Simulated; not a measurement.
# Cd4Te4, a composed functional: a self-consistent calculation at fixed positions

Program: an electronic-structure code (development build), plane waves with its own PAW datasets. The cell is a slab in vacuum. It was generated, and needn't be a real material.

## Input

Lengths are in Å, energies in eV and positions fractional. Keys for the starting density, mixing and convergence are left out.

```yaml
crystal:
  lattice:
    - [4.545274, 0.0, 0.0]
    - [2.301075, 3.943657, 0.0]
    - [0.0, 0.0, 29.15448097]
  atoms:
    - { symbol: Cd, position: [0.125887, 0.141459, 0.29155038] }
    - { symbol: Cd, position: [0.479327, 0.499817, 0.4162824] }
    - { symbol: Cd, position: [0.84466, 0.836764, 0.54725383] }
    - { symbol: Cd, position: [0.209703, 0.194429, 0.67791822] }
    - { symbol: Te, position: [0.456824, 0.509324, 0.32795243] }
    - { symbol: Te, position: [0.798989, 0.824149, 0.44883189] }
    - { symbol: Te, position: [0.100114, 0.216131, 0.57895562] }
    - { symbol: Te, position: [0.547037, 0.514395, 0.70844962] }
kpoints:
  mp_grid: { grid: [5, 5, 1], shift: [0.5, 0.5, 0.0] }
magnetization:
  spin_polarized: false
scf:
  occupations: { method: methfessel_paxton, width: 0.0121 }
  lower_state_search: "off"
hamiltonian:
  pseudopotentials: { kind: paw }
  xc:
    exchange: { pbe: { weight: 1.0, kappa: 0.632, mu: 0.2156 } }
    correlation: { pbe: { weight: 1.0, beta: 0.0712 } }
efield:
  axis: 3
  dipole_correction: true
  amplitude: -0.005
basis:
  ecutwfc: 420
```

## Result

- Free energy: -60864.5984 eV per cell, -7608.0748 eV per atom (its zero depends on the PAW datasets)
- Energy extrapolated to zero smearing: -60864.5983 eV per cell
- Valence electrons: 144
- k-points at the start of the run: 13
- Spin: not polarised

Electrons near each atom are the smooth valence density's integral over a sphere (radii in Å: Cd 1.40, Te 1.40). The spheres may overlap, only waves up to 11 Å⁻¹ are summed, and the values aren't ionic charges.

| Atom | Electrons |
|---|---|
| Cd 1 | 18.68 |
| Cd 2 | 18.86 |
| Cd 3 | 18.78 |
| Cd 4 | 18.75 |
| Te 5 | 14.21 |
| Te 6 | 14.17 |
| Te 7 | 14.18 |
| Te 8 | 14.11 |

Long-wave Fourier components of the smooth valence density, as its integral over the cell times exp(-iG·r), in electrons:

| h k l | d, Å | Re | Im |
|---|---|---|---|
| 0 0 1 | 29.154 | -90.7 | -1.59 |
| 0 0 2 | 14.577 | -4.31 | 1.88 |
| 0 0 3 | 9.718 | 36.1 | -1.27 |
| 0 0 4 | 7.289 | 2.42 | 0.47 |
| 0 0 5 | 5.831 | -27.4 | 1.80 |
| 0 0 6 | 4.859 | -9.66 | -7.05 |
| 0 0 7 | 4.165 | 63.2 | 12.7 |
| 1 1 0 | 3.950 | 3.41 | -12.5 |
| 0 1 0 | 3.944 | -7.72 | -12.7 |
| 1 0 0 | 3.926 | -1.20 | -10.8 |
| 1 1 1 | 3.915 | 6.49 | -24.5 |
| 1 1 -1 | 3.915 | -0.93 | 12.9 |
| 0 1 1 | 3.908 | 7.94 | 0.44 |
| 0 1 -1 | 3.908 | -3.55 | -7.67 |

This state isn't known to be the ground state.
